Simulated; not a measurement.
# ScPd2Sn, LDA: a self-consistent calculation at fixed positions

Program: an electronic-structure code (development build), plane waves with its own PAW datasets. The cell is a known structure type with other elements put in, at an estimated volume. It was generated, and needn't be a real material.

## Input

Lengths are in Å, energies in eV and positions fractional. Keys for the starting density, mixing and convergence are left out.

```yaml
crystal:
  lattice:
    - [0.0, 3.273014, 3.273014]
    - [3.273014, 0.0, 3.273014]
    - [3.273014, 3.273014, 0.0]
  atoms:
    - { symbol: Sc, position: [0.5, 0.5, 0.5] }
    - { symbol: Pd, position: [0.25, 0.25, 0.25] }
    - { symbol: Pd, position: [0.75, 0.75, 0.75] }
    - { symbol: Sn, position: [0.0, 0.0, 0.0] }
kpoints:
  mp_grid: { grid: [5, 5, 5], shift: [0.0, 0.0, 0.0] }
magnetization:
  spin_polarized: false
scf:
  occupations: { method: fermi_dirac }
  lower_state_search: "off"
hamiltonian:
  pseudopotentials: { kind: paw }
  xc: lda
basis:
  ecutwfc: 420
```

## Result

- Free energy: -21661.3479 eV per cell, -5415.3370 eV per atom (its zero depends on the PAW datasets)
- Energy extrapolated to zero smearing: -21661.3105 eV per cell
- Valence electrons: 61
- k-points at the start of the run: 10
- Spin: not polarised

Electrons near each atom are the smooth valence density's integral over a sphere (radii in Å: Sc 1.40, Pd 1.40, Sn 1.40). The spheres may overlap, only waves up to 11 Å⁻¹ are summed, and the values aren't ionic charges.

| Atom | Electrons |
|---|---|
| Sc 1 | 9.61 |
| Pd 2 | 17.39 |
| Pd 3 | 17.39 |
| Sn 4 | 12.40 |

Long-wave Fourier components of the smooth valence density, as its integral over the cell times exp(-iG·r), in electrons:

| h k l | d, Å | Re | Im |
|---|---|---|---|
| 0 0 1 | 3.779 | 2.21 | 0.00 |
| 0 1 0 | 3.779 | 2.21 | 0.00 |
| 1 0 0 | 3.779 | 2.21 | 0.00 |
| 1 1 1 | 3.779 | 2.21 | 0.00 |
| 0 1 1 | 3.273 | -9.37 | 0.00 |
| 1 0 1 | 3.273 | -9.37 | 0.00 |
| 1 1 0 | 3.273 | -9.37 | 0.00 |
| 0 1 -1 | 2.314 | 29.1 | 0.00 |
| 1 0 -1 | 2.314 | 29.1 | 0.00 |
| 1 1 2 | 2.314 | 29.1 | 0.00 |
| 1 2 1 | 2.314 | 29.1 | 0.00 |
| 1 -1 0 | 2.314 | 29.1 | 0.00 |
| 2 1 1 | 2.314 | 29.1 | 0.00 |
| 0 1 2 | 1.974 | 1.13 | 0.00 |

This state isn't known to be the ground state.
